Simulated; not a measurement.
# Al3Y3Ge2Ni, PBE0: a self-consistent calculation at fixed positions

Program: an electronic-structure code (development build), plane waves with its own PAW datasets. The cell is strained, with displaced atoms. It was generated, and needn't be a real material.

## Input

Lengths are in Å, energies in eV and positions fractional. Keys for the starting density, mixing and convergence are left out.

```yaml
crystal:
  lattice:
    - [3.402918, 6.129477, 0.150857]
    - [-3.60971, 6.248868, 0.037986]
    - [0.067522, 0.065223, 4.218711]
  atoms:
    - { symbol: Al, position: [0.231872, 0.773577, 0.489396] }
    - { symbol: Al, position: [0.779482, 0.991428, 0.494918] }
    - { symbol: Al, position: [0.992826, 0.2269, 0.508425] }
    - { symbol: "Y", position: [0.588575, 0.400581, 0.010011] }
    - { symbol: "Y", position: [0.405273, 0.999498, 0.998989] }
    - { symbol: "Y", position: [0.999521, 0.605312, 0.994629] }
    - { symbol: Ge, position: [0.33117, 0.335085, 0.496985] }
    - { symbol: Ge, position: [0.664171, 0.654023, 0.512817] }
    - { symbol: Ni, position: [0.995842, 0.000828, 0.010609] }
kpoints:
  mp_grid: { grid: [2, 2, 3], shift: [0, 0, 0] }
magnetization:
  spin_polarized: false
scf:
  occupations: { method: gaussian, width: 0.1401 }
hamiltonian:
  pseudopotentials: { kind: paw }
  xc: pbe0
basis:
  ecutwfc: 420
```

## Result

The hybrid ran on the mesh above. Its free energy and density were then corrected to a 3×3×4 mesh, by adding the change that a PBE run showed between the two meshes.

- Free energy: -27603.2014 eV per cell, -3067.0224 eV per atom (its zero depends on the PAW datasets)
- Valence electrons: 88
- k-points at the start of the run: 8
- Spin: not polarised

Electrons near each atom are the smooth valence density's integral over a sphere (radii in Å: Al 1.40, Y 1.40, Ge 1.40, Ni 1.38). The spheres may overlap, only waves up to 11 Å⁻¹ are summed, and the values aren't ionic charges.

| Atom | Electrons |
|---|---|
| Al 1 | 2.08 |
| Al 2 | 2.07 |
| Al 3 | 2.05 |
| Y 4 | 8.87 |
| Y 5 | 8.84 |
| Y 6 | 8.86 |
| Ge 7 | 13.06 |
| Ge 8 | 13.06 |
| Ni 9 | 17.74 |

Long-wave Fourier components of the smooth valence density, as its integral over the cell times exp(-iG·r), in electrons:

| h k l | d, Å | Re | Im |
|---|---|---|---|
| 0 1 0 | 6.189 | 0.52 | -0.15 |
| 1 1 0 | 6.184 | 2.44 | 0.78 |
| 1 0 0 | 6.008 | 0.83 | 0.07 |
| 0 0 1 | 4.215 | 10.4 | -0.57 |
| 1 2 0 | 3.608 | 27.0 | -10.2 |
| 1 1 1 | 3.535 | 20.4 | -0.40 |
| 1 0 1 | 3.524 | 19.3 | -0.43 |
| 0 1 -1 | 3.506 | 22.3 | 1.70 |
| 1 -1 0 | 3.503 | 27.7 | -11.4 |
| 2 1 0 | 3.501 | 27.2 | 13.0 |
| 0 1 1 | 3.463 | 20.0 | -0.72 |
| 1 1 -1 | 3.433 | 18.3 | 3.31 |
| 1 0 -1 | 3.382 | 20.4 | 1.14 |
| 0 2 0 | 3.094 | 13.4 | -0.70 |

This state isn't known to be the ground state.
